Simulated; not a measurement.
# Se8Ga2Sc3P, r2SCAN: a self-consistent calculation at fixed positions

Program: an electronic-structure code (development build), plane waves with its own PAW datasets. The cell is a known structure type with other elements put in, then strained and with its atoms displaced. It was generated, and needn't be a real material.

## Input

Lengths are in Å, energies in eV and positions fractional. Keys for the starting density, mixing and convergence are left out.

```yaml
crystal:
  lattice:
    - [7.932475, 0.024908, 0.002362]
    - [-3.944667, 6.769017, -0.039671]
    - [0.001904, -0.03582, 6.288281]
  atoms:
    - { symbol: Se, position: [0.331631, 0.669706, 0.788293] }
    - { symbol: Se, position: [0.670803, 0.324284, 0.23022] }
    - { symbol: Se, position: [0.640905, 0.804715, 0.231282] }
    - { symbol: Se, position: [0.178397, 0.830929, 0.213054] }
    - { symbol: Se, position: [0.155473, 0.349203, 0.236933] }
    - { symbol: Se, position: [0.817054, 0.639136, 0.748135] }
    - { symbol: Se, position: [0.831113, 0.167504, 0.764204] }
    - { symbol: Se, position: [0.361832, 0.165375, 0.761577] }
    - { symbol: Ga, position: [0.338406, 0.661272, 0.384177] }
    - { symbol: Ga, position: [0.65366, 0.323422, 0.636033] }
    - { symbol: Sc, position: [0.48412, 0.983325, 0.015313] }
    - { symbol: Sc, position: [0.006528, 0.48013, 0.003993] }
    - { symbol: Sc, position: [0.483224, 0.482297, 0.98551] }
    - { symbol: P, position: [0.989955, 0.009859, 0.489303] }
kpoints:
  mp_grid: { grid: [3, 3, 3], shift: [0.5, 0.0, 0.0] }
magnetization:
  spin_polarized: false
scf:
  occupations: { method: methfessel_paxton, width: 0.0996 }
  lower_state_search: "off"
hamiltonian:
  pseudopotentials: { kind: paw }
  xc: r2scan
basis:
  ecutwfc: 500
```

## Result

- Free energy: -58600.1870 eV per cell, -4185.7276 eV per atom (its zero depends on the PAW datasets)
- Energy extrapolated to zero smearing: -58600.1859 eV per cell
- Valence electrons: 192
- k-points at the start of the run: 14
- Spin: not polarised

Electrons near each atom are the smooth valence density's integral over a sphere (radii in Å: Se 1.40, Ga 1.40, Sc 1.40, P 1.39). The spheres may overlap, only waves up to 11 Å⁻¹ are summed, and the values aren't ionic charges.

| Atom | Electrons |
|---|---|
| Se 1 | 15.24 |
| Se 2 | 15.15 |
| Se 3 | 15.16 |
| Se 4 | 15.16 |
| Se 5 | 15.24 |
| Se 6 | 15.15 |
| Se 7 | 15.11 |
| Se 8 | 15.32 |
| Ga 9 | 12.24 |
| Ga 10 | 12.52 |
| Sc 11 | 9.71 |
| Sc 12 | 9.66 |
| Sc 13 | 9.54 |
| P 14 | 3.83 |

Long-wave Fourier components of the smooth valence density, as its integral over the cell times exp(-iG·r), in electrons:

| h k l | d, Å | Re | Im |
|---|---|---|---|
| 1 0 0 | 6.866 | -23.7 | -1.26 |
| 1 -1 0 | 6.828 | -24.6 | 2.51 |
| 0 1 0 | 6.781 | -21.8 | -1.69 |
| 0 0 1 | 6.288 | 21.3 | 0.62 |
| 1 0 -1 | 4.649 | 11.4 | -2.27 |
| 1 -1 1 | 4.640 | 10.3 | 2.43 |
| 0 1 -1 | 4.637 | -19.8 | 1.18 |
| 1 0 1 | 4.625 | -20.5 | -7.47 |
| 1 -1 -1 | 4.611 | -26.0 | 0.46 |
| 0 1 1 | 4.585 | 12.5 | 1.29 |
| 2 -1 0 | 3.966 | 16.2 | 9.00 |
| 1 1 0 | 3.938 | 16.7 | -4.60 |
| 1 -2 0 | 3.917 | 15.4 | -6.82 |
| 2 0 0 | 3.433 | -27.8 | 1.07 |

This state isn't known to be the ground state.
